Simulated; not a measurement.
# TiO3La, r2SCAN +U: a self-consistent calculation at fixed positions

Program: an electronic-structure code (development build), plane waves with its own PAW datasets. The cell is a known structure type with other elements put in, at an estimated volume. It was generated, and needn't be a real material.

## Input

Lengths are in Å, energies in eV and positions fractional. Keys for the starting density, mixing and convergence are left out.

```yaml
crystal:
  lattice:
    - [4.0523607, 0.0, 0.0]
    - [0.0, 4.0523607, 0.0]
    - [0.0, 0.0, 4.0523607]
  atoms:
    - { symbol: Ti, position: [0.0, 0.0, 0.0], spin: 1.0 }
    - { symbol: O, position: [0.5, 0.0, 0.0] }
    - { symbol: O, position: [0.0, 0.5, 0.0] }
    - { symbol: O, position: [0.0, 0.0, 0.5] }
    - { symbol: La, position: [0.5, 0.5, 0.5] }
kpoints:
  mp_grid: { grid: [5, 5, 5], shift: [0.0, 0.0, 0.0] }
magnetization:
  spin_polarized: true
scf:
  occupations: { method: fermi_dirac, width: 0.0143 }
hamiltonian:
  pseudopotentials: { kind: paw }
  xc: r2scan
  hubbard:
    projectors: all-electron-ortho-atomic
    sites: [{ species: Ti, l: d, u_eff: 5.61 }]
basis:
  ecutwfc: 500
```

## Result

- Free energy: -10480.4474 eV per cell, -2096.0895 eV per atom (its zero depends on the PAW datasets)
- Energy extrapolated to zero smearing: -10480.4474 eV per cell
- Valence electrons: 41
- k-points at the start of the run: 63 (the crystal's symmetry wasn't imposed)
- Spin: collinear
- Total spin moment of the cell: about 1.0 μB

Electrons near each atom are the smooth valence density's integral over a sphere (radii in Å: Ti 1.40, O 0.95, La 1.40). The spheres may overlap, only waves up to 11 Å⁻¹ are summed, and the values aren't ionic charges. The spin moments are the program's own, from other spheres that don't overlap.

| Atom | Electrons | Spin moment, μB |
|---|---|---|
| Ti 1 | 11.54 | 0.72 |
| O 2 | 5.76 | -0.01 |
| O 3 | 5.76 | -0.01 |
| O 4 | 5.75 | 0.01 |
| La 5 | 7.98 | 0.01 |

Eigenvalues of the Hubbard occupation matrices (spin up; spin down):

- Ti 1 3d: 0.09 0.09 0.20 0.21 0.98; 0.07 0.08 0.08 0.20 0.20

Long-wave Fourier components of the smooth valence density, as its integral over the cell times exp(-iG·r), in electrons:

| h k l | d, Å | Re | Im |
|---|---|---|---|
| 0 0 1 | 4.052 | 8.03 | 0.00 |
| 0 1 0 | 4.052 | 8.10 | 0.00 |
| 1 0 0 | 4.052 | 8.10 | 0.00 |
| 0 1 1 | 2.865 | 6.13 | 0.00 |
| 0 1 -1 | 2.865 | 6.13 | 0.00 |
| 1 0 1 | 2.865 | 6.13 | 0.00 |
| 1 0 -1 | 2.865 | 6.13 | 0.00 |
| 1 1 0 | 2.865 | 6.27 | 0.00 |
| 1 -1 0 | 2.865 | 6.05 | 0.00 |
| 1 1 1 | 2.340 | -7.68 | 0.00 |
| 1 1 -1 | 2.340 | -7.68 | 0.00 |
| 1 -1 1 | 2.340 | -7.80 | 0.00 |
| 1 -1 -1 | 2.340 | -7.80 | 0.00 |
| 0 0 2 | 2.026 | 15.6 | 0.00 |

This state isn't known to be the ground state.
